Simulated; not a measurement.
# BiAgHf2Cl6, PBE: a self-consistent calculation at fixed positions

Program: an electronic-structure code (development build), plane waves with its own PAW datasets. The cell is a known structure type with other elements put in, at an estimated volume. It was generated, and needn't be a real material.

## Input

Lengths are in Å, energies in eV and positions fractional. Keys for the starting density, mixing and convergence are left out.

```yaml
crystal:
  lattice:
    - [0.0, 5.111289, 5.111289]
    - [5.111289, 0.0, 5.111289]
    - [5.111289, 5.111289, 0.0]
  atoms:
    - { symbol: Bi, position: [0.0, 0.0, 0.0] }
    - { symbol: Ag, position: [0.5, 0.5, 0.5] }
    - { symbol: Hf, position: [0.75, 0.75, 0.75] }
    - { symbol: Hf, position: [0.25, 0.25, 0.25] }
    - { symbol: Cl, position: [0.7522, 0.7522, 0.2478] }
    - { symbol: Cl, position: [0.2478, 0.2478, 0.7522] }
    - { symbol: Cl, position: [0.2478, 0.7522, 0.7522] }
    - { symbol: Cl, position: [0.7522, 0.2478, 0.2478] }
    - { symbol: Cl, position: [0.7522, 0.2478, 0.7522] }
    - { symbol: Cl, position: [0.2478, 0.7522, 0.2478] }
kpoints:
  mp_grid: { grid: [3, 3, 3], shift: [0.0, 0.0, 0.0] }
magnetization:
  spin_polarized: false
scf:
  occupations: { method: fermi_dirac }
  lower_state_search: "off"
hamiltonian:
  pseudopotentials: { kind: paw }
  xc: pbe
basis:
  ecutwfc: 420
```

## Result

- Free energy: -57903.4275 eV per cell, -5790.3428 eV per atom (its zero depends on the PAW datasets)
- Energy extrapolated to zero smearing: -57903.2205 eV per cell
- Valence electrons: 128
- k-points at the start of the run: 4
- Spin: not polarised

Electrons near each atom are the smooth valence density's integral over a sphere (radii in Å: Bi 1.40, Ag 1.40, Hf 1.40, Cl 1.28). The spheres may overlap, only waves up to 11 Å⁻¹ are summed, and the values aren't ionic charges.

| Atom | Electrons |
|---|---|
| Bi 1 | 12.88 |
| Ag 2 | 18.05 |
| Hf 3 | 23.43 |
| Hf 4 | 23.43 |
| Cl 5 | 6.24 |
| Cl 6 | 6.24 |
| Cl 7 | 6.24 |
| Cl 8 | 6.24 |
| Cl 9 | 6.24 |
| Cl 10 | 6.24 |

Long-wave Fourier components of the smooth valence density, as its integral over the cell times exp(-iG·r), in electrons:

| h k l | d, Å | Re | Im |
|---|---|---|---|
| 0 0 1 | 5.902 | -4.17 | 0.00 |
| 0 1 0 | 5.902 | -4.17 | 0.00 |
| 1 0 0 | 5.902 | -4.17 | 0.00 |
| 1 1 1 | 5.902 | -4.17 | 0.00 |
| 0 1 1 | 5.111 | -4.97 | 0.00 |
| 1 0 1 | 5.111 | -4.97 | 0.00 |
| 1 1 0 | 5.111 | -4.97 | 0.00 |
| 1 1 2 | 3.614 | 52.9 | 0.00 |
| 1 2 1 | 3.614 | 52.9 | 0.00 |
| 1 -1 0 | 3.614 | 52.9 | 0.00 |
| 2 1 1 | 3.614 | 52.9 | 0.00 |
| 0 1 -1 | 3.614 | 52.9 | 0.00 |
| 1 0 -1 | 3.614 | 52.9 | 0.00 |
| 0 1 2 | 3.082 | -4.95 | 0.00 |

This state isn't known to be the ground state.
